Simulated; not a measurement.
# Cl6PtMn, PBE with spin-orbit coupling: a self-consistent calculation at fixed positions

Program: an electronic-structure code (development build), plane waves with its own PAW datasets. The cell is a known structure type with other elements put in, at an estimated volume. It was generated, and needn't be a real material.

## Input

Lengths are in Å, energies in eV and positions fractional. Keys for the starting density, mixing and convergence are left out.

```yaml
crystal:
  lattice:
    - [6.50372097, 0.0, 0.0]
    - [-3.25186048, 5.63238886, 0.0]
    - [0.0, -3.75492187, 6.0607651]
  atoms:
    - { symbol: Cl, position: [0.239, 0.888, 0.76] }
    - { symbol: Cl, position: [0.872, 0.111, 0.76] }
    - { symbol: Cl, position: [0.649, 0.521, 0.76] }
    - { symbol: Cl, position: [0.761, 0.112, 0.24] }
    - { symbol: Cl, position: [0.128, 0.889, 0.24] }
    - { symbol: Cl, position: [0.351, 0.479, 0.24] }
    - { symbol: Pt, position: [0.0, 0.0, 0.0] }
    - { symbol: Mn, position: [0.5, 0.0, 0.5], spin: 4.5, spin_axis: [1.0, 0.0, 0.0] }
kpoints:
  mp_grid: { grid: [4, 4, 3], shift: [0.0, 0.5, 0.5] }
magnetization:
  noncollinear: true
  spin_orbit: true
scf:
  occupations: { method: cold, width: 0.0202 }
hamiltonian:
  pseudopotentials: { kind: paw_fr }
  xc: pbe
basis:
  ecutwfc: 420
```

## Result

- Free energy: -22938.0952 eV per cell, -2867.2619 eV per atom (its zero depends on the PAW datasets)
- Energy extrapolated to zero smearing: -22938.0952 eV per cell
- Valence electrons: 75
- k-points at the start of the run: 24
- Spin: spinor wavefunctions
- Total spin moment of the cell: about (5.0, -0.1, 0.0) μB

Electrons near each atom are the smooth valence density's integral over a sphere (radii in Å: Cl 1.28, Pt 1.40, Mn 1.40). The spheres may overlap, only waves up to 11 Å⁻¹ are summed, and the values aren't ionic charges. The spin moments are the program's own, under a smooth weight round each atom that overlaps its neighbours', so an atom can show some of a neighbour's spin and they needn't add up to the total.

| Atom | Electrons | Spin moment (x, y, z), μB |
|---|---|---|
| Cl 1 | 6.16 | 0.04, 0.00, 0.00 |
| Cl 2 | 6.16 | 0.05, 0.00, 0.00 |
| Cl 3 | 6.16 | 0.05, 0.00, 0.00 |
| Cl 4 | 6.16 | 0.04, 0.00, 0.00 |
| Cl 5 | 6.16 | 0.05, 0.00, 0.00 |
| Cl 6 | 6.16 | 0.05, 0.00, 0.00 |
| Pt 7 | 16.77 | 0.10, -0.02, 0.00 |
| Mn 8 | 13.66 | 4.10, -0.01, 0.00 |

Long-wave Fourier components of the smooth valence density, as its integral over the cell times exp(-iG·r), in electrons:

| h k l | d, Å | Re | Im |
|---|---|---|---|
| 0 0 1 | 6.061 | 4.54 | 0.00 |
| 1 0 0 | 5.380 | 3.99 | 0.00 |
| 1 -1 0 | 5.380 | 3.99 | 0.00 |
| 0 1 -1 | 5.380 | 3.99 | 0.00 |
| 0 1 0 | 4.788 | 32.2 | 0.00 |
| 1 0 -1 | 4.788 | 32.2 | 0.00 |
| 1 -1 1 | 4.788 | 32.2 | 0.00 |
| 1 0 1 | 3.537 | 18.7 | 0.00 |
| 1 -1 -1 | 3.537 | 18.7 | 0.00 |
| 0 1 -2 | 3.537 | 18.7 | 0.00 |
| 1 1 -1 | 3.252 | 11.8 | 0.00 |
| 1 -2 1 | 3.252 | 11.8 | 0.00 |
| 2 -1 0 | 3.252 | 11.8 | 0.00 |
| 0 1 1 | 3.055 | -0.25 | 0.00 |

This state isn't known to be the ground state.
